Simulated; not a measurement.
# Br6Cd2, PBE: a self-consistent calculation at fixed positions

Program: an electronic-structure code (development build), plane waves with its own PAW datasets. The cell is a known structure type with other elements put in, at an estimated volume. It was generated, and needn't be a real material.

## Input

Lengths are in Å, energies in eV and positions fractional. Keys for the starting density, mixing and convergence are left out.

```yaml
crystal:
  lattice:
    - [7.713258, 0.0, 0.0]
    - [-3.856629, 6.679878, 0.0]
    - [0.0, 0.0, 4.403098]
  atoms:
    - { symbol: Br, position: [0.3877, 0.3019, 0.25] }
    - { symbol: Br, position: [0.0858, 0.3877, 0.75] }
    - { symbol: Br, position: [0.6981, 0.0858, 0.25] }
    - { symbol: Br, position: [0.6123, 0.6981, 0.75] }
    - { symbol: Br, position: [0.9142, 0.6123, 0.25] }
    - { symbol: Br, position: [0.3019, 0.9142, 0.75] }
    - { symbol: Cd, position: [0.3333, 0.6667, 0.25] }
    - { symbol: Cd, position: [0.6666, 0.3333, 0.75] }
kpoints:
  mp_grid: { grid: [3, 3, 4], shift: [0.0, 0.0, 0.0] }
magnetization:
  spin_polarized: false
scf:
  occupations: { method: fermi_dirac }
  lower_state_search: "off"
hamiltonian:
  pseudopotentials: { kind: paw }
  xc: pbe
basis:
  ecutwfc: 420
```

## Result

- Free energy: -33210.2076 eV per cell, -4151.2759 eV per atom (its zero depends on the PAW datasets)
- Energy extrapolated to zero smearing: -33210.0171 eV per cell
- Valence electrons: 82
- k-points at the start of the run: 15
- Spin: not polarised

Electrons near each atom are the smooth valence density's integral over a sphere (radii in Å: Br 1.40, Cd 1.40). The spheres may overlap, only waves up to 11 Å⁻¹ are summed, and the values aren't ionic charges.

| Atom | Electrons |
|---|---|
| Br 1 | 5.95 |
| Br 2 | 5.95 |
| Br 3 | 5.95 |
| Br 4 | 5.95 |
| Br 5 | 5.95 |
| Br 6 | 5.95 |
| Cd 7 | 18.42 |
| Cd 8 | 18.42 |

Long-wave Fourier components of the smooth valence density, as its integral over the cell times exp(-iG·r), in electrons:

| h k l | d, Å | Re | Im |
|---|---|---|---|
| 0 1 0 | 6.680 | -20.6 | 0.00 |
| 1 0 0 | 6.680 | -20.6 | -0.01 |
| 1 -1 0 | 6.680 | -20.6 | -0.01 |
| 1 1 0 | 3.857 | 21.4 | 0.01 |
| 1 -2 0 | 3.857 | 21.4 | 0.01 |
| 2 -1 0 | 3.857 | 21.4 | 0.02 |
| 0 1 1 | 3.676 | 19.7 | 0.00 |
| 0 1 -1 | 3.676 | -19.7 | 0.00 |
| 1 0 1 | 3.676 | -19.7 | -0.01 |
| 1 0 -1 | 3.676 | 19.7 | 0.01 |
| 1 -1 1 | 3.676 | 19.7 | 0.01 |
| 1 -1 -1 | 3.676 | -19.7 | -0.01 |
| 0 2 0 | 3.340 | -15.3 | 0.00 |
| 2 0 0 | 3.340 | -15.3 | -0.01 |

This state isn't known to be the ground state.
